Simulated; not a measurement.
# La2F2O6, r2SCAN: a self-consistent calculation at fixed positions

Program: an electronic-structure code (development build), plane waves with its own PAW datasets. The cell is a known structure type with other elements put in, at an estimated volume. It was generated, and needn't be a real material.

## Input

Lengths are in Å, energies in eV and positions fractional. Keys for the starting density, mixing and convergence are left out.

```yaml
crystal:
  lattice:
    - [2.726161, 1.57395, 4.366186]
    - [-2.726161, 1.57395, 4.366186]
    - [0.0, -3.1479, 4.366186]
  atoms:
    - { symbol: La, position: [0.25, 0.25, 0.25] }
    - { symbol: La, position: [0.75, 0.75, 0.75] }
    - { symbol: F, position: [0.0, 0.0, 0.0] }
    - { symbol: F, position: [0.5, 0.5, 0.5] }
    - { symbol: O, position: [0.7968, 0.7032, 0.25] }
    - { symbol: O, position: [0.25, 0.7968, 0.7032] }
    - { symbol: O, position: [0.7032, 0.25, 0.7968] }
    - { symbol: O, position: [0.2032, 0.2968, 0.75] }
    - { symbol: O, position: [0.75, 0.2032, 0.2968] }
    - { symbol: O, position: [0.2968, 0.75, 0.2032] }
kpoints:
  mp_grid: { grid: [4, 4, 4], shift: [0.0, 0.0, 0.0] }
magnetization:
  spin_polarized: false
scf:
  occupations: { method: fermi_dirac, width: 0.0122 }
  lower_state_search: "off"
hamiltonian:
  pseudopotentials: { kind: paw }
  xc: r2scan
basis:
  ecutwfc: 500
```

## Result

- Free energy: -17549.3675 eV per cell, -1754.9368 eV per atom (its zero depends on the PAW datasets)
- Energy extrapolated to zero smearing: -17549.3626 eV per cell
- Valence electrons: 72
- k-points at the start of the run: 13
- Spin: not polarised

Electrons near each atom are the smooth valence density's integral over a sphere (radii in Å: La 1.40, F 0.96, O 0.95). The spheres may overlap, only waves up to 11 Å⁻¹ are summed, and the values aren't ionic charges.

| Atom | Electrons |
|---|---|
| La 1 | 8.12 |
| La 2 | 8.12 |
| F 3 | 6.51 |
| F 4 | 6.51 |
| O 5 | 5.46 |
| O 6 | 5.46 |
| O 7 | 5.46 |
| O 8 | 5.46 |
| O 9 | 5.46 |
| O 10 | 5.46 |

Long-wave Fourier components of the smooth valence density, as its integral over the cell times exp(-iG·r), in electrons:

| h k l | d, Å | Re | Im |
|---|---|---|---|
| 0 1 1 | 3.830 | 9.43 | 0.00 |
| 1 0 1 | 3.830 | 9.43 | 0.00 |
| 1 1 0 | 3.830 | 9.43 | 0.00 |
| 0 1 -1 | 2.726 | 7.57 | 0.00 |
| 1 -1 0 | 2.726 | 7.57 | 0.00 |
| 1 0 -1 | 2.726 | 7.57 | 0.00 |
| 1 1 2 | 2.691 | 8.76 | 0.00 |
| 1 2 1 | 2.691 | 8.76 | 0.00 |
| 2 1 1 | 2.691 | 8.76 | 0.00 |
| 0 1 2 | 2.312 | 8.03 | 0.00 |
| 0 2 1 | 2.312 | -8.03 | 0.00 |
| 1 0 2 | 2.312 | -8.03 | 0.00 |
| 1 2 0 | 2.312 | 8.03 | 0.00 |
| 2 0 1 | 2.312 | 8.03 | 0.00 |

This state isn't known to be the ground state.
